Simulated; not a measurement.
# Hf4Se3Te, a composed functional: a self-consistent calculation at fixed positions

Program: an electronic-structure code (development build), plane waves with its own PAW datasets. The cell is a crystal's, with a point defect. It was generated, and needn't be a real material.

## Input

Lengths are in Å, energies in eV and positions fractional. Keys for the starting density, mixing and convergence are left out.

```yaml
crystal:
  lattice:
    - [4.538368, -0.082538, -0.016829]
    - [-0.202968, 11.144161, -0.070873]
    - [-0.014725, -0.025218, 4.082214]
  atoms:
    - { symbol: Hf, position: [0.135723, 0.105926, 0.260865] }
    - { symbol: Hf, position: [0.875443, 0.869878, 0.732094] }
    - { symbol: Hf, position: [0.635204, 0.358584, 0.776309] }
    - { symbol: Hf, position: [0.378898, 0.615869, 0.24365] }
    - { symbol: Se, position: [0.484793, 0.858284, 0.257619] }
    - { symbol: Se, position: [0.497413, 0.124812, 0.737873] }
    - { symbol: Se, position: [0.016676, 0.623689, 0.742167] }
    - { symbol: Te, position: [0.006984, 0.345419, 0.225421] }
kpoints:
  mp_grid: { grid: [4, 2, 5], shift: [0.5, 0.0, 0.5] }
magnetization:
  spin_polarized: false
scf:
  occupations: { method: fermi_dirac }
  lower_state_search: "off"
hamiltonian:
  pseudopotentials: { kind: paw }
  xc: { exchange: { b88: 0.59, rpbe: 0.41 }, correlation: lyp }
total_charge: 1
basis:
  ecutwfc: 420
```

## Result

- Free energy: -86384.6425 eV per cell, -10798.0803 eV per atom (its zero depends on the PAW datasets)
- Energy extrapolated to zero smearing: -86384.5085 eV per cell
- Valence electrons: 167
- k-points at the start of the run: 20
- Spin: not polarised

Electrons near each atom are the smooth valence density's integral over a sphere (radii in Å: Hf 1.40, Se 1.40, Te 1.40). The spheres may overlap, only waves up to 11 Å⁻¹ are summed, and the values aren't ionic charges.

| Atom | Electrons |
|---|---|
| Hf 1 | 23.83 |
| Hf 2 | 23.68 |
| Hf 3 | 23.96 |
| Hf 4 | 23.76 |
| Se 5 | 15.13 |
| Se 6 | 15.20 |
| Se 7 | 15.14 |
| Te 8 | 14.42 |

Long-wave Fourier components of the smooth valence density, as its integral over the cell times exp(-iG·r), in electrons:

| h k l | d, Å | Re | Im |
|---|---|---|---|
| 0 1 0 | 11.138 | 3.39 | -0.64 |
| 0 2 0 | 5.569 | -5.59 | -1.63 |
| 1 0 0 | 4.536 | -1.33 | -3.14 |
| 1 -1 0 | 4.255 | 4.73 | -2.39 |
| 1 1 0 | 4.149 | 9.96 | 0.17 |
| 0 0 1 | 4.082 | 0.09 | 0.87 |
| 0 1 -1 | 3.849 | -9.21 | -3.22 |
| 0 1 1 | 3.817 | -4.55 | -5.77 |
| 0 3 0 | 3.713 | 5.20 | 4.89 |
| 1 -2 0 | 3.582 | 56.9 | -9.47 |
| 1 2 0 | 3.456 | -52.0 | -7.29 |
| 0 2 -1 | 3.312 | 26.8 | 8.83 |
| 0 2 1 | 3.272 | -29.0 | -1.22 |
| 1 0 -1 | 3.046 | 48.3 | -2.27 |

This state isn't known to be the ground state.
